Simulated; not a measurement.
# Lu2N4H8, r2SCAN: a self-consistent calculation at fixed positions

Program: an electronic-structure code (development build), plane waves with its own PAW datasets. The cell is a known structure type with other elements put in, then strained and with its atoms displaced. It was generated, and needn't be a real material.

## Input

Lengths are in Å, energies in eV and positions fractional. Keys for the starting density, mixing and convergence are left out.

```yaml
crystal:
  lattice:
    - [0.094454, 5.129388, -0.031026]
    - [5.482194, 0.094454, -0.056392]
    - [2.84483, 2.643009, -5.224751]
  atoms:
    - { symbol: Lu, position: [0.983816, 0.9811, 0.016913] }
    - { symbol: Lu, position: [0.750817, 0.250122, 0.488113] }
    - { symbol: "N", position: [0.258371, 0.264484, 0.495136] }
    - { symbol: "N", position: [0.981936, 0.50183, 0.023311] }
    - { symbol: "N", position: [0.501261, 0.004492, 0.018145] }
    - { symbol: "N", position: [0.737515, 0.76849, 0.489659] }
    - { symbol: H, position: [0.286741, 0.470106, 0.391331] }
    - { symbol: H, position: [0.190208, 0.545654, 0.883578] }
    - { symbol: H, position: [0.277135, 0.144457, 0.400121] }
    - { symbol: H, position: [0.875379, 0.578522, 0.880918] }
    - { symbol: H, position: [0.435811, 0.08401, 0.110812] }
    - { symbol: H, position: [0.541641, 0.689214, 0.638857] }
    - { symbol: H, position: [0.461088, 0.787487, 0.103785] }
    - { symbol: H, position: [0.849911, 0.704435, 0.616836] }
kpoints:
  mp_grid: { grid: [4, 4, 4], shift: [0.5, 0.5, 0.0] }
magnetization:
  spin_polarized: false
scf:
  occupations: { method: fermi_dirac }
  lower_state_search: "off"
hamiltonian:
  pseudopotentials: { kind: paw }
  xc: r2scan
basis:
  ecutwfc: 500
```

## Result

- Free energy: -31158.2987 eV per cell, -2225.5928 eV per atom (its zero depends on the PAW datasets)
- Energy extrapolated to zero smearing: -31158.2373 eV per cell
- Valence electrons: 78
- k-points at the start of the run: 32
- Spin: not polarised

Electrons near each atom are the smooth valence density's integral over a sphere (radii in Å: Lu 1.40, N 1.02, H 0.66). The spheres may overlap, only waves up to 11 Å⁻¹ are summed, and the values aren't ionic charges.

| Atom | Electrons |
|---|---|
| Lu 1 | 22.71 |
| Lu 2 | 22.72 |
| N 3 | 5.22 |
| N 4 | 5.11 |
| N 5 | 5.41 |
| N 6 | 5.17 |
| H 7 | 1.01 |
| H 8 | 0.98 |
| H 9 | 0.88 |
| H 10 | 0.74 |
| H 11 | 1.34 |
| H 12 | 1.03 |
| H 13 | 0.91 |
| H 14 | 0.81 |

Long-wave Fourier components of the smooth valence density, as its integral over the cell times exp(-iG·r), in electrons:

| h k l | d, Å | Re | Im |
|---|---|---|---|
| 0 0 1 | 5.180 | -0.07 | -5.15 |
| 0 1 1 | 4.885 | 18.1 | 20.0 |
| 0 1 0 | 4.802 | 19.6 | -16.9 |
| 1 0 1 | 4.616 | 21.1 | -18.9 |
| 1 0 0 | 4.574 | 18.9 | 22.0 |
| 1 1 1 | 3.811 | -0.30 | 1.11 |
| 1 -1 0 | 3.679 | 0.14 | 0.14 |
| 1 1 2 | 3.104 | 18.7 | 4.31 |
| 1 1 0 | 3.037 | 17.8 | 3.98 |
| 1 -1 -1 | 3.008 | 18.4 | -1.96 |
| 1 -1 1 | 2.991 | 18.6 | -1.53 |
| 0 1 2 | 2.949 | 20.8 | -19.8 |
| 0 1 -1 | 2.894 | 18.8 | 21.7 |
| 1 0 2 | 2.880 | 14.7 | 16.0 |

This state isn't known to be the ground state.
